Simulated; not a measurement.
# LaHg3, a composed functional: a self-consistent calculation at fixed positions

Program: an electronic-structure code (development build), plane waves with its own PAW datasets. The cell is a known structure type with other elements put in, at an estimated volume, with no exact symmetry. It was generated, and needn't be a real material.

## Input

Lengths are in Å, energies in eV and positions fractional. Keys for the starting density, mixing and convergence are left out.

```yaml
crystal:
  lattice:
    - [4.6851827, 0.05665591, -0.03118801]
    - [0.05665591, 4.675793, -0.09906283]
    - [-0.03118801, -0.09906283, 4.72983807]
  atoms:
    - { symbol: La, position: [0.939098, 0.983179, 0.96298] }
    - { symbol: Hg, position: [0.049671, 0.446884, 0.543358] }
    - { symbol: Hg, position: [0.472824, 0.972756, 0.437781] }
    - { symbol: Hg, position: [0.588997, 0.528506, 0.867846] }
kpoints:
  mp_grid: { grid: [4, 4, 4], shift: [0.0, 0.0, 0.5] }
magnetization:
  spin_polarized: false
scf:
  occupations: { method: fermi_dirac }
  lower_state_search: "off"
hamiltonian:
  pseudopotentials: { kind: paw }
  xc: { exchange: { slater: 0.12, rpbe: 0.88 }, correlation: lda }
basis:
  ecutwfc: 420
```

## Result

- Free energy: -47918.1825 eV per cell, -11979.5456 eV per atom (its zero depends on the PAW datasets)
- Energy extrapolated to zero smearing: -47918.1241 eV per cell
- Valence electrons: 71
- k-points at the start of the run: 32
- Spin: not polarised

Electrons near each atom are the smooth valence density's integral over a sphere (radii in Å: La 1.40, Hg 1.40). The spheres may overlap, only waves up to 11 Å⁻¹ are summed, and the values aren't ionic charges.

| Atom | Electrons |
|---|---|
| La 1 | 8.34 |
| Hg 2 | 18.74 |
| Hg 3 | 18.67 |
| Hg 4 | 18.81 |

Long-wave Fourier components of the smooth valence density, as its integral over the cell times exp(-iG·r), in electrons:

| h k l | d, Å | Re | Im |
|---|---|---|---|
| 0 0 1 | 4.726 | -13.0 | 11.8 |
| 1 0 0 | 4.684 | -7.96 | 3.52 |
| 0 1 0 | 4.672 | -8.45 | 1.08 |
| 0 1 -1 | 3.394 | -4.66 | 21.9 |
| 1 0 -1 | 3.348 | 1.92 | 11.6 |
| 1 1 0 | 3.348 | -12.2 | -11.8 |
| 1 0 1 | 3.306 | -9.09 | 13.8 |
| 1 -1 0 | 3.269 | -7.25 | 4.37 |
| 0 1 1 | 3.255 | -4.34 | -12.8 |
| 1 1 -1 | 2.784 | 26.3 | -8.01 |
| 1 -1 1 | 2.715 | 30.7 | 1.80 |
| 1 1 1 | 2.683 | 33.0 | 7.85 |
| 1 -1 -1 | 2.663 | 27.9 | -18.7 |
| 0 0 2 | 2.363 | 16.6 | 12.7 |

This state isn't known to be the ground state.
